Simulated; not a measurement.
# Ge2Fe4O8, PBE: a self-consistent calculation at fixed positions

Program: an electronic-structure code (development build), plane waves with its own PAW datasets. The cell is strained, with displaced atoms. It was generated, and needn't be a real material.

## Input

Lengths are in Å, energies in eV and positions fractional. Keys for the starting density, mixing and convergence are left out.

```yaml
crystal:
  lattice:
    - [0.005062, 4.297229, 4.273766]
    - [4.192212, 0.039605, 4.239223]
    - [4.220516, 4.29099, 0.011301]
  atoms:
    - { symbol: Ge, position: [0.127192, 0.129368, 0.117516] }
    - { symbol: Ge, position: [0.889977, 0.880455, 0.876378] }
    - { symbol: Fe, position: [0.504859, 0.503122, 0.50707] }
    - { symbol: Fe, position: [0.007617, 0.512682, 0.474976] }
    - { symbol: Fe, position: [0.521981, 0.505226, 0.004816] }
    - { symbol: Fe, position: [0.491606, 0.987565, 0.484844] }
    - { symbol: O, position: [0.288312, 0.230135, 0.235411] }
    - { symbol: O, position: [0.288481, 0.745876, 0.738972] }
    - { symbol: O, position: [0.280489, 0.268414, 0.72581] }
    - { symbol: O, position: [0.754685, 0.232182, 0.778525] }
    - { symbol: O, position: [0.740129, 0.265886, 0.254167] }
    - { symbol: O, position: [0.758512, 0.75165, 0.757038] }
    - { symbol: O, position: [0.206256, 0.782262, 0.240492] }
    - { symbol: O, position: [0.717019, 0.778158, 0.259895] }
kpoints:
  mp_grid: { grid: [4, 4, 4], shift: [0.0, 0.5, 0.0] }
magnetization:
  spin_polarized: false
scf:
  occupations: { method: fermi_dirac }
  lower_state_search: "off"
hamiltonian:
  pseudopotentials: { kind: paw }
  xc: pbe
basis:
  ecutwfc: 420
```

## Result

- Free energy: -31043.0016 eV per cell, -2217.3573 eV per atom (its zero depends on the PAW datasets)
- Energy extrapolated to zero smearing: -31042.7443 eV per cell
- Valence electrons: 140
- k-points at the start of the run: 32
- Spin: not polarised

Electrons near each atom are the smooth valence density's integral over a sphere (radii in Å: Ge 1.40, Fe 1.40, O 0.95). The spheres may overlap, only waves up to 11 Å⁻¹ are summed, and the values aren't ionic charges.

| Atom | Electrons |
|---|---|
| Ge 1 | 14.16 |
| Ge 2 | 14.12 |
| Fe 3 | 15.82 |
| Fe 4 | 15.48 |
| Fe 5 | 15.70 |
| Fe 6 | 16.27 |
| O 7 | 5.66 |
| O 8 | 5.67 |
| O 9 | 5.63 |
| O 10 | 5.72 |
| O 11 | 5.64 |
| O 12 | 5.62 |
| O 13 | 5.76 |
| O 14 | 5.71 |

Long-wave Fourier components of the smooth valence density, as its integral over the cell times exp(-iG·r), in electrons:

| h k l | d, Å | Re | Im |
|---|---|---|---|
| 1 1 1 | 4.920 | 12.4 | 3.06 |
| 1 0 0 | 4.912 | -13.5 | 0.52 |
| 0 0 1 | 4.903 | -10.1 | -3.03 |
| 0 1 0 | 4.860 | -9.02 | 2.31 |
| 1 0 1 | 4.274 | 1.89 | 2.17 |
| 1 1 0 | 4.251 | 1.09 | -1.17 |
| 0 1 1 | 4.204 | 0.86 | -4.07 |
| 2 1 1 | 3.030 | -17.6 | -2.83 |
| 1 1 2 | 3.009 | -18.3 | -8.81 |
| 0 1 -1 | 2.998 | 19.1 | -1.79 |
| 1 0 -1 | 2.997 | 19.5 | 3.25 |
| 1 -1 0 | 2.985 | 18.9 | -3.26 |
| 1 2 1 | 2.981 | -18.7 | 10.2 |
| 2 1 2 | 2.584 | -37.4 | 8.88 |

This state isn't known to be the ground state.
